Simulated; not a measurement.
# Ir2CB2Ce, PBE with spin-orbit coupling: a self-consistent calculation at fixed positions

Program: an electronic-structure code (development build), plane waves with its own PAW datasets. The cell is strained, with displaced atoms. It was generated, and needn't be a real material.

## Input

Lengths are in Å, energies in eV and positions fractional. Keys for the starting density, mixing and convergence are left out.

```yaml
crystal:
  lattice:
    - [0.145524, 3.660439, 0.05182]
    - [3.652197, 0.145524, 0.076696]
    - [1.795673, 1.833262, -5.0527]
  atoms:
    - { symbol: Ir, position: [0.756306, 0.214911, 0.505652], spin: 1, spin_axis: [0.31686, 0.3235, -0.8916] }
    - { symbol: Ir, position: [0.252825, 0.768054, 0.505627], spin: 1, spin_axis: [0.31686, 0.3235, -0.8916] }
    - { symbol: C, position: [0.026252, 0.021941, 0.014141] }
    - { symbol: B, position: [0.16411, 0.173353, 0.708355] }
    - { symbol: B, position: [0.837656, 0.863592, 0.285706] }
    - { symbol: Ce, position: [0.510655, 0.493096, 0.997881], spin: 1, spin_axis: [0.31686, 0.3235, -0.8916] }
kpoints:
  mp_grid: { grid: [5, 5, 4], shift: [0.0, 0.5, 0.5] }
magnetization:
  noncollinear: true
  spin_orbit: true
scf:
  occupations: { method: cold, width: 0.026 }
hamiltonian:
  pseudopotentials: { kind: paw_fr }
  xc: pbe
basis:
  ecutwfc: 420
```

## Result

- Free energy: -31080.2104 eV per cell, -5180.0351 eV per atom (its zero depends on the PAW datasets)
- Energy extrapolated to zero smearing: -31080.2104 eV per cell
- Valence electrons: 56
- k-points at the start of the run: 100
- Spin: spinor wavefunctions, with every site's spin moment under 0.01 μB

Electrons near each atom are the smooth valence density's integral over a sphere (radii in Å: Ir 1.40, C 1.06, B 1.15, Ce 1.40). The spheres may overlap, only waves up to 11 Å⁻¹ are summed, and the values aren't ionic charges.

| Atom | Electrons |
|---|---|
| Ir 1 | 16.86 |
| Ir 2 | 16.83 |
| C 3 | 4.32 |
| B 4 | 3.79 |
| B 5 | 4.01 |
| Ce 6 | 9.53 |

Long-wave Fourier components of the smooth valence density, as its integral over the cell times exp(-iG·r), in electrons:

| h k l | d, Å | Re | Im |
|---|---|---|---|
| 0 0 1 | 5.112 | -17.3 | 0.79 |
| 0 1 0 | 3.474 | 2.68 | -0.66 |
| 1 0 0 | 3.466 | -0.99 | -0.08 |
| 1 0 1 | 3.411 | -0.81 | -0.36 |
| 0 1 1 | 3.388 | -4.38 | -1.23 |
| 1 1 1 | 2.686 | -9.47 | -0.93 |
| 0 0 2 | 2.556 | 19.9 | -1.57 |
| 0 1 -1 | 2.539 | -5.91 | -0.16 |
| 1 0 -1 | 2.523 | -3.35 | 0.16 |
| 1 -1 0 | 2.482 | -8.73 | 1.17 |
| 1 0 2 | 2.461 | -2.68 | -0.64 |
| 0 1 2 | 2.441 | -0.19 | -0.74 |
| 1 1 0 | 2.426 | 19.3 | -0.11 |
| 1 1 2 | 2.332 | 18.5 | -1.49 |

This state isn't known to be the ground state. An open f shell has many self-consistent states, and a run often ends in a higher one.
